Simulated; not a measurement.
# Bi4Rh8, PBEsol: a self-consistent calculation at fixed positions

Program: an electronic-structure code (development build), plane waves with its own PAW datasets. The cell is a known structure type with other elements put in, at an estimated volume. It was generated, and needn't be a real material.

## Input

Lengths are in Å, energies in eV and positions fractional. Keys for the starting density, mixing and convergence are left out.

```yaml
crystal:
  lattice:
    - [12.35410067, 0.0, 0.0]
    - [0.0, 3.62154602, 0.0]
    - [-1.35064606, 0.0, 7.66860596]
  atoms:
    - { symbol: Bi, position: [0.09766, 0.25, 0.38765] }
    - { symbol: Bi, position: [0.90234, 0.75, 0.61235] }
    - { symbol: Bi, position: [0.60739, 0.25, 0.64977] }
    - { symbol: Bi, position: [0.39261, 0.75, 0.35023] }
    - { symbol: Rh, position: [0.52073, 0.25, 0.36406] }
    - { symbol: Rh, position: [0.47927, 0.75, 0.63594] }
    - { symbol: Rh, position: [0.91175, 0.25, 0.78944] }
    - { symbol: Rh, position: [0.08825, 0.75, 0.21056] }
    - { symbol: Rh, position: [0.91334, 0.25, 0.41071] }
    - { symbol: Rh, position: [0.08666, 0.75, 0.58929] }
    - { symbol: Rh, position: [0.27787, 0.25, 0.44869] }
    - { symbol: Rh, position: [0.72213, 0.75, 0.55131] }
kpoints:
  mp_grid: { grid: [2, 5, 3], shift: [0.5, 0.0, 0.5] }
magnetization:
  spin_polarized: false
scf:
  occupations: { method: fermi_dirac }
  lower_state_search: "off"
hamiltonian:
  pseudopotentials: { kind: paw }
  xc: pbesol
basis:
  ecutwfc: 420
```

## Result

- Free energy: -99653.6616 eV per cell, -8304.4718 eV per atom (its zero depends on the PAW datasets)
- Energy extrapolated to zero smearing: -99653.5075 eV per cell
- Valence electrons: 196
- k-points at the start of the run: 9
- Spin: not polarised

Electrons near each atom are the smooth valence density's integral over a sphere (radii in Å: Bi 1.40, Rh 1.40). The spheres may overlap, only waves up to 11 Å⁻¹ are summed, and the values aren't ionic charges.

| Atom | Electrons |
|---|---|
| Bi 1 | 14.29 |
| Bi 2 | 14.29 |
| Bi 3 | 13.59 |
| Bi 4 | 13.59 |
| Rh 5 | 16.77 |
| Rh 6 | 16.77 |
| Rh 7 | 16.61 |
| Rh 8 | 16.61 |
| Rh 9 | 16.69 |
| Rh 10 | 16.69 |
| Rh 11 | 16.71 |
| Rh 12 | 16.71 |

Long-wave Fourier components of the smooth valence density, as its integral over the cell times exp(-iG·r), in electrons:

| h k l | d, Å | Re | Im |
|---|---|---|---|
| 1 0 0 | 12.167 | 18.9 | 0.00 |
| 0 0 1 | 7.669 | -106 | 0.00 |
| 1 0 -1 | 7.064 | 42.0 | 0.00 |
| 2 0 0 | 6.083 | 42.1 | 0.00 |
| 1 0 1 | 6.033 | -30.4 | 0.00 |
| 2 0 -1 | 5.228 | -0.14 | 0.00 |
| 2 0 1 | 4.408 | -18.6 | 0.00 |
| 3 0 0 | 4.056 | -11.5 | 0.00 |
| 3 0 -1 | 3.873 | 26.7 | 0.00 |
| 1 0 -2 | 3.854 | -19.4 | 0.00 |
| 0 0 2 | 3.834 | 2.64 | 0.00 |
| 2 0 -2 | 3.532 | 2.18 | 0.00 |
| 1 0 2 | 3.488 | 12.9 | 0.00 |
| 1 1 0 | 3.471 | 5.18 | 0.00 |

This state isn't known to be the ground state.
